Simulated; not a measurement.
# Ti4Si2O8, PBE: a self-consistent calculation at fixed positions

Program: an electronic-structure code (development build), plane waves with its own PAW datasets. The cell is a known structure type with other elements put in, at an estimated volume. It was generated, and needn't be a real material.

## Input

Lengths are in Å, energies in eV and positions fractional. Keys for the starting density, mixing and convergence are left out.

```yaml
crystal:
  lattice:
    - [0.0, 4.18354493, 4.18354493]
    - [4.18354493, 0.0, 4.18354493]
    - [4.18354493, 4.18354493, 0.0]
  atoms:
    - { symbol: Ti, position: [0.5, 0.5, 0.5], spin: 1.0 }
    - { symbol: Ti, position: [0.0, 0.5, 0.5], spin: 1.0 }
    - { symbol: Ti, position: [0.5, 0.5, 0.0], spin: 1.0 }
    - { symbol: Ti, position: [0.5, 0.0, 0.5], spin: 1.0 }
    - { symbol: Si, position: [0.125, 0.125, 0.125], spin: 0.0 }
    - { symbol: Si, position: [0.875, 0.875, 0.875], spin: 0.0 }
    - { symbol: O, position: [0.2435, 0.2435, 0.2435], spin: 0.0 }
    - { symbol: O, position: [0.2305, 0.7565, 0.7565], spin: 0.0 }
    - { symbol: O, position: [0.2435, 0.2435, 0.7695], spin: 0.0 }
    - { symbol: O, position: [0.7565, 0.2305, 0.7565], spin: 0.0 }
    - { symbol: O, position: [0.7695, 0.2435, 0.2435], spin: 0.0 }
    - { symbol: O, position: [0.7565, 0.7565, 0.7565], spin: 0.0 }
    - { symbol: O, position: [0.2435, 0.7695, 0.2435], spin: 0.0 }
    - { symbol: O, position: [0.7565, 0.7565, 0.2305], spin: 0.0 }
kpoints:
  mp_grid: { grid: [4, 4, 4], shift: [0.0, 0.0, 0.0] }
magnetization:
  spin_polarized: true
scf:
  occupations: { method: methfessel_paxton, width: 0.0119 }
hamiltonian:
  pseudopotentials: { kind: paw }
  xc: pbe
total_charge: 1
basis:
  ecutwfc: 420
```

## Result

- Free energy: -15837.4511 eV per cell, -1131.2465 eV per atom (its zero depends on the PAW datasets)
- Energy extrapolated to zero smearing: -15837.4510 eV per cell
- Valence electrons: 103
- k-points at the start of the run: 8
- Spin: collinear
- Total spin moment of the cell: about 0.7 μB

Electrons near each atom are the smooth valence density's integral over a sphere (radii in Å: Ti 1.40, Si 1.40, O 0.95). The spheres may overlap, only waves up to 11 Å⁻¹ are summed, and the values aren't ionic charges. The spin moments are the program's own, from other spheres that don't overlap.

| Atom | Electrons | Spin moment, μB |
|---|---|---|
| Ti 1 | 11.17 | 0.12 |
| Ti 2 | 11.17 | 0.12 |
| Ti 3 | 11.17 | 0.12 |
| Ti 4 | 11.17 | 0.12 |
| Si 5 | 5.75 | 0.00 |
| Si 6 | 5.75 | 0.00 |
| O 7 | 5.80 | 0.00 |
| O 8 | 5.80 | 0.00 |
| O 9 | 5.80 | 0.00 |
| O 10 | 5.80 | 0.00 |
| O 11 | 5.80 | 0.00 |
| O 12 | 5.80 | 0.00 |
| O 13 | 5.80 | 0.00 |
| O 14 | 5.80 | 0.00 |

Long-wave Fourier components of the smooth valence density, as its integral over the cell times exp(-iG·r), in electrons:

| h k l | d, Å | Re | Im |
|---|---|---|---|
| 0 0 1 | 4.831 | -13.4 | 0.00 |
| 0 1 0 | 4.831 | -13.4 | 0.00 |
| 1 0 0 | 4.831 | -13.4 | 0.00 |
| 1 1 1 | 4.831 | 13.4 | 0.00 |
| 0 1 -1 | 2.958 | 2.00 | 0.00 |
| 1 0 -1 | 2.958 | 2.00 | 0.00 |
| 1 1 2 | 2.958 | -2.00 | 0.00 |
| 1 2 1 | 2.958 | -2.00 | 0.00 |
| 1 -1 0 | 2.958 | 2.00 | 0.00 |
| 2 1 1 | 2.958 | -2.00 | 0.00 |
| 0 1 2 | 2.523 | -13.9 | 0.00 |
| 0 2 1 | 2.523 | -13.9 | 0.00 |
| 1 0 2 | 2.523 | -13.9 | 0.00 |
| 1 1 -1 | 2.523 | 13.9 | 0.00 |

This state isn't known to be the ground state.
